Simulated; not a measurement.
# Nd2Ru4, a composed functional: a self-consistent calculation at fixed positions

Program: an electronic-structure code (development build), plane waves with its own PAW datasets. The cell is a known structure type with other elements put in, at an estimated volume. It was generated, and needn't be a real material.

## Input

Lengths are in Å, energies in eV and positions fractional. Keys for the starting density, mixing and convergence are left out.

```yaml
crystal:
  lattice:
    - [0.0, 3.790452, 3.790452]
    - [3.790452, 0.0, 3.790452]
    - [3.790452, 3.790452, 0.0]
  atoms:
    - { symbol: Nd, position: [0.0, 0.0, 0.0] }
    - { symbol: Nd, position: [0.25, 0.25, 0.25] }
    - { symbol: Ru, position: [0.625, 0.625, 0.625] }
    - { symbol: Ru, position: [0.125, 0.625, 0.625] }
    - { symbol: Ru, position: [0.625, 0.625, 0.125] }
    - { symbol: Ru, position: [0.625, 0.125, 0.625] }
kpoints:
  mp_grid: { grid: [3, 3, 3], shift: [0, 0, 0] }
magnetization:
  spin_polarized: false
scf:
  occupations: { method: gaussian, width: 0.0483 }
hamiltonian:
  pseudopotentials: { kind: paw }
  xc:
    exchange: hjs_pbesol
    correlation: pbesol
    exx: { coeff: 0.289, omega: 0.224 }
basis:
  ecutwfc: 420
```

## Result

The hybrid ran on the mesh above. Its free energy and density were then corrected to a 4×4×4 mesh, by adding the change that a PBEsol run showed between the two meshes.

- Free energy: -37881.7718 eV per cell, -6313.6286 eV per atom (its zero depends on the PAW datasets)
- Valence electrons: 92
- Spin: not polarised

Electrons near each atom are the smooth valence density's integral over a sphere (radii in Å: Nd 1.40, Ru 1.40). The spheres may overlap, only waves up to 11 Å⁻¹ are summed, and the values aren't ionic charges.

| Atom | Electrons |
|---|---|
| Nd 1 | 11.57 |
| Nd 2 | 11.57 |
| Ru 3 | 15.25 |
| Ru 4 | 15.25 |
| Ru 5 | 15.25 |
| Ru 6 | 15.25 |

Long-wave Fourier components of the smooth valence density, as its integral over the cell times exp(-iG·r), in electrons:

| h k l | d, Å | Re | Im |
|---|---|---|---|
| 0 0 1 | 4.377 | -8.26 | 8.26 |
| 0 1 0 | 4.377 | -8.25 | 8.25 |
| 1 0 0 | 4.377 | -8.26 | 8.26 |
| 1 1 1 | 4.377 | -8.26 | -8.26 |
| 0 1 -1 | 2.680 | 10.8 | 0.00 |
| 1 0 -1 | 2.680 | 10.8 | 0.00 |
| 1 1 2 | 2.680 | 10.8 | 0.00 |
| 1 2 1 | 2.680 | 10.8 | 0.00 |
| 1 -1 0 | 2.680 | 10.8 | 0.00 |
| 2 1 1 | 2.680 | 10.8 | 0.00 |
| 0 1 2 | 2.286 | 14.2 | 14.2 |
| 0 2 1 | 2.286 | 14.2 | 14.2 |
| 1 0 2 | 2.286 | 14.2 | 14.2 |
| 1 1 -1 | 2.286 | 14.2 | -14.2 |

This state isn't known to be the ground state.
